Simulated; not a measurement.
# PbTiO3, PBEsol: a self-consistent calculation at fixed positions

Program: an electronic-structure code (development build), plane waves with its own PAW datasets. The cell is strained, with displaced atoms. It was generated, and needn't be a real material.

## Input

Lengths are in Å, energies in eV and positions fractional. Keys for the starting density, mixing and convergence are left out.

```yaml
crystal:
  lattice:
    - [3.980832, 0.062596, -0.075461]
    - [0.062596, 3.999614, 0.007759]
    - [-0.075461, 0.007759, 3.889632]
  atoms:
    - { symbol: Pb, position: [0.00602, 0.999326, 0.001596] }
    - { symbol: Ti, position: [0.517252, 0.502224, 0.493988] }
    - { symbol: O, position: [0.053041, 0.516923, 0.55152] }
    - { symbol: O, position: [0.505079, 0.014324, 0.532648] }
    - { symbol: O, position: [0.516364, 0.476491, 0.003035] }
kpoints:
  mp_grid: { grid: [5, 5, 5], shift: [0.0, 0.5, 0.5] }
magnetization:
  spin_polarized: false
scf:
  occupations: { method: fermi_dirac }
  lower_state_search: "off"
hamiltonian:
  pseudopotentials: { kind: paw }
  xc: pbesol
basis:
  ecutwfc: 420
```

## Result

- Free energy: -15915.1631 eV per cell, -3183.0326 eV per atom (its zero depends on the PAW datasets)
- Energy extrapolated to zero smearing: -15915.1631 eV per cell
- Valence electrons: 44
- k-points at the start of the run: 63
- Spin: not polarised

Electrons near each atom are the smooth valence density's integral over a sphere (radii in Å: Pb 1.40, Ti 1.40, O 0.95). The spheres may overlap, only waves up to 11 Å⁻¹ are summed, and the values aren't ionic charges.

| Atom | Electrons |
|---|---|
| Pb 1 | 11.79 |
| Ti 2 | 11.92 |
| O 3 | 5.66 |
| O 4 | 5.65 |
| O 5 | 5.68 |

Long-wave Fourier components of the smooth valence density, as the integral over the cell of the density times exp(-iG·r), in electrons:

| h k l | d, Å | Re | Im |
|---|---|---|---|
| 0 1 0 | 3.998 | -4.28 | -0.52 |
| 1 0 0 | 3.977 | -4.57 | -0.44 |
| 0 0 1 | 3.888 | -3.96 | 2.12 |
| 1 1 0 | 2.865 | 10.0 | 1.53 |
| 1 0 -1 | 2.835 | 9.39 | -0.01 |
| 0 1 1 | 2.794 | 9.20 | -0.96 |
| 0 1 -1 | 2.780 | 9.30 | -0.52 |
| 1 -1 0 | 2.776 | 9.26 | -1.26 |
| 1 0 1 | 2.728 | 9.91 | 1.31 |
| 1 1 -1 | 2.333 | 10.8 | 0.88 |
| 1 -1 -1 | 2.292 | 10.3 | 1.02 |
| 1 1 1 | 2.280 | 9.23 | -3.31 |
| 1 -1 1 | 2.228 | 9.38 | -3.22 |
| 0 2 0 | 1.999 | 17.9 | -0.39 |

This state isn't known to be the ground state.
